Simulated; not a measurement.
# Y3Ge8Rh8, r2SCAN: a self-consistent calculation at fixed positions

Program: an electronic-structure code (development build), plane waves with its own PAW datasets. The cell is a crystal's, with a point defect. It was generated, and needn't be a real material.

## Input

Lengths are in Å, energies in eV and positions fractional. Keys for the starting density, mixing and convergence are left out.

```yaml
crystal:
  lattice:
    - [-2.059841, 2.095602, 5.100026]
    - [8.350585, -0.028978, 0.056357]
    - [-0.028978, 8.218952, 0.054058]
  atoms:
    - { symbol: "Y", position: [0.042228, 0.982373, 0.982069] }
    - { symbol: "Y", position: [0.984853, 0.505474, 0.000577] }
    - { symbol: "Y", position: [0.957288, 0.021772, 0.511727] }
    - { symbol: Ge, position: [0.78052, 0.217528, 0.285365] }
    - { symbol: Ge, position: [0.718232, 0.674153, 0.323151] }
    - { symbol: Ge, position: [0.761371, 0.19576, 0.822811] }
    - { symbol: Ge, position: [0.807317, 0.675208, 0.790468] }
    - { symbol: Ge, position: [0.257035, 0.283552, 0.159284] }
    - { symbol: Ge, position: [0.279552, 0.787451, 0.160946] }
    - { symbol: Ge, position: [0.231903, 0.318354, 0.717449] }
    - { symbol: Ge, position: [0.257647, 0.839845, 0.711928] }
    - { symbol: Rh, position: [0.48011, 0.146742, 0.603623] }
    - { symbol: Rh, position: [0.511714, 0.637589, 0.582751] }
    - { symbol: Rh, position: [0.495837, 0.127491, 0.127598] }
    - { symbol: Rh, position: [0.500163, 0.633551, 0.164788] }
    - { symbol: Rh, position: [0.465778, 0.372469, 0.871046] }
    - { symbol: Rh, position: [0.487427, 0.82539, 0.865601] }
    - { symbol: Rh, position: [0.531671, 0.391865, 0.390276] }
    - { symbol: Rh, position: [0.497974, 0.86445, 0.354877] }
kpoints:
  mp_grid: { grid: [4, 3, 3], shift: [0.5, 0.0, 0.0] }
magnetization:
  spin_polarized: false
scf:
  occupations: { method: fermi_dirac, width: 0.0586 }
  lower_state_search: "off"
hamiltonian:
  pseudopotentials: { kind: paw }
  xc: r2scan
basis:
  ecutwfc: 500
```

## Result

- Free energy: -97330.2329 eV per cell, -5122.6438 eV per atom (its zero depends on the PAW datasets)
- Energy extrapolated to zero smearing: -97330.1748 eV per cell
- Valence electrons: 281
- k-points at the start of the run: 18
- Spin: not polarised

Electrons near each atom are the smooth valence density's integral over a sphere (radii in Å: Y 1.40, Ge 1.40, Rh 1.40). The spheres may overlap, only waves up to 11 Å⁻¹ are summed, and the values aren't ionic charges.

| Atom | Electrons |
|---|---|
| Y 1 | 8.87 |
| Y 2 | 8.85 |
| Y 3 | 8.71 |
| Ge 4 | 13.39 |
| Ge 5 | 14.75 |
| Ge 6 | 13.19 |
| Ge 7 | 13.14 |
| Ge 8 | 13.65 |
| Ge 9 | 13.82 |
| Ge 10 | 13.78 |
| Ge 11 | 13.65 |
| Rh 12 | 16.46 |
| Rh 13 | 16.75 |
| Rh 14 | 16.62 |
| Rh 15 | 16.89 |
| Rh 16 | 16.74 |
| Rh 17 | 16.66 |
| Rh 18 | 16.62 |
| Rh 19 | 16.46 |

Long-wave Fourier components of the smooth valence density, as its integral over the cell times exp(-iG·r), in electrons:

| h k l | d, Å | Re | Im |
|---|---|---|---|
| 0 1 0 | 7.765 | 0.35 | 1.86 |
| 0 0 1 | 7.588 | 10.3 | -1.71 |
| 0 1 1 | 5.836 | 0.00 | -0.23 |
| 1 0 1 | 5.273 | 24.5 | 0.29 |
| 1 -1 0 | 5.238 | 10.9 | -0.08 |
| 1 0 0 | 5.100 | -87.5 | -2.82 |
| 0 1 -1 | 5.093 | -5.18 | -5.45 |
| 1 -1 1 | 5.093 | -6.91 | 1.96 |
| 0 2 0 | 3.882 | -57.6 | -4.29 |
| 1 1 1 | 3.877 | -18.7 | -0.09 |
| 1 -2 0 | 3.845 | -25.5 | 4.40 |
| 1 0 2 | 3.829 | -39.7 | 0.15 |
| 1 -1 -1 | 3.805 | -21.5 | -4.97 |
| 0 0 2 | 3.794 | -41.6 | 1.78 |

This state isn't known to be the ground state.
